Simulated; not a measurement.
# Ba2Ca4S6, a composed functional: a self-consistent calculation at fixed positions

Program: an electronic-structure code (development build), plane waves with its own PAW datasets. The cell is a known structure type with other elements put in, at an estimated volume. It was generated, and needn't be a real material.

## Input

Lengths are in Å, energies in eV and positions fractional. Keys for the starting density, mixing and convergence are left out.

```yaml
crystal:
  lattice:
    - [4.67523, 5.971584, 0.0]
    - [4.67523, -5.971584, 0.0]
    - [0.0, 0.0, -5.627203]
  atoms:
    - { symbol: Ba, position: [0.6859, 0.3141, 0.75] }
    - { symbol: Ba, position: [0.3141, 0.6859, 0.25] }
    - { symbol: Ca, position: [0.8464, 0.8464, 0.0] }
    - { symbol: Ca, position: [0.1536, 0.1536, 0.5] }
    - { symbol: Ca, position: [0.1536, 0.1536, 0.0] }
    - { symbol: Ca, position: [0.8464, 0.8464, 0.5] }
    - { symbol: S, position: [0.5842, 0.8306, 0.75] }
    - { symbol: S, position: [0.4158, 0.1694, 0.25] }
    - { symbol: S, position: [0.8306, 0.5842, 0.25] }
    - { symbol: S, position: [0.1694, 0.4158, 0.75] }
    - { symbol: S, position: [0.1147, 0.8853, 0.75] }
    - { symbol: S, position: [0.8853, 0.1147, 0.25] }
kpoints:
  mp_grid: { grid: [3, 3, 3], shift: [0.0, 0.0, 0.5] }
magnetization:
  spin_polarized: false
scf:
  occupations: { method: fermi_dirac }
  lower_state_search: "off"
hamiltonian:
  pseudopotentials: { kind: paw }
  xc:
    exchange: { pbe: { weight: 1.0, kappa: 1.234, mu: 0.1441 } }
    correlation: pbesol
basis:
  ecutwfc: 420
```

## Result

- Free energy: -24336.3144 eV per cell, -2028.0262 eV per atom (its zero depends on the PAW datasets)
- Energy extrapolated to zero smearing: -24336.3144 eV per cell
- Valence electrons: 96
- k-points at the start of the run: 8
- Spin: not polarised

Electrons near each atom are the smooth valence density's integral over a sphere (radii in Å: Ba 1.40, Ca 1.40, S 1.32). The spheres may overlap, only waves up to 11 Å⁻¹ are summed, and the values aren't ionic charges.

| Atom | Electrons |
|---|---|
| Ba 1 | 7.27 |
| Ba 2 | 7.27 |
| Ca 3 | 9.14 |
| Ca 4 | 9.14 |
| Ca 5 | 9.14 |
| Ca 6 | 9.14 |
| S 7 | 5.41 |
| S 8 | 5.41 |
| S 9 | 5.41 |
| S 10 | 5.41 |
| S 11 | 5.63 |
| S 12 | 5.63 |

Long-wave Fourier components of the smooth valence density, as its integral over the cell times exp(-iG·r), in electrons:

| h k l | d, Å | Re | Im |
|---|---|---|---|
| 0 1 0 | 7.362 | 17.8 | 0.00 |
| 1 0 0 | 7.362 | 17.8 | 0.00 |
| 1 -1 0 | 5.972 | 25.1 | 0.00 |
| 1 1 0 | 4.675 | -5.24 | 0.00 |
| 0 1 1 | 4.471 | 1.61 | 0.00 |
| 0 1 -1 | 4.471 | -1.61 | 0.00 |
| 1 0 1 | 4.471 | -1.61 | 0.00 |
| 1 0 -1 | 4.471 | 1.61 | 0.00 |
| 1 -1 1 | 4.095 | -0.79 | 0.00 |
| 1 -1 -1 | 4.095 | 0.79 | 0.00 |
| 0 2 0 | 3.681 | -15.0 | 0.00 |
| 2 0 0 | 3.681 | -15.0 | 0.00 |
| 1 -2 0 | 3.663 | 22.4 | 0.00 |
| 2 -1 0 | 3.663 | 22.4 | 0.00 |

This state isn't known to be the ground state.
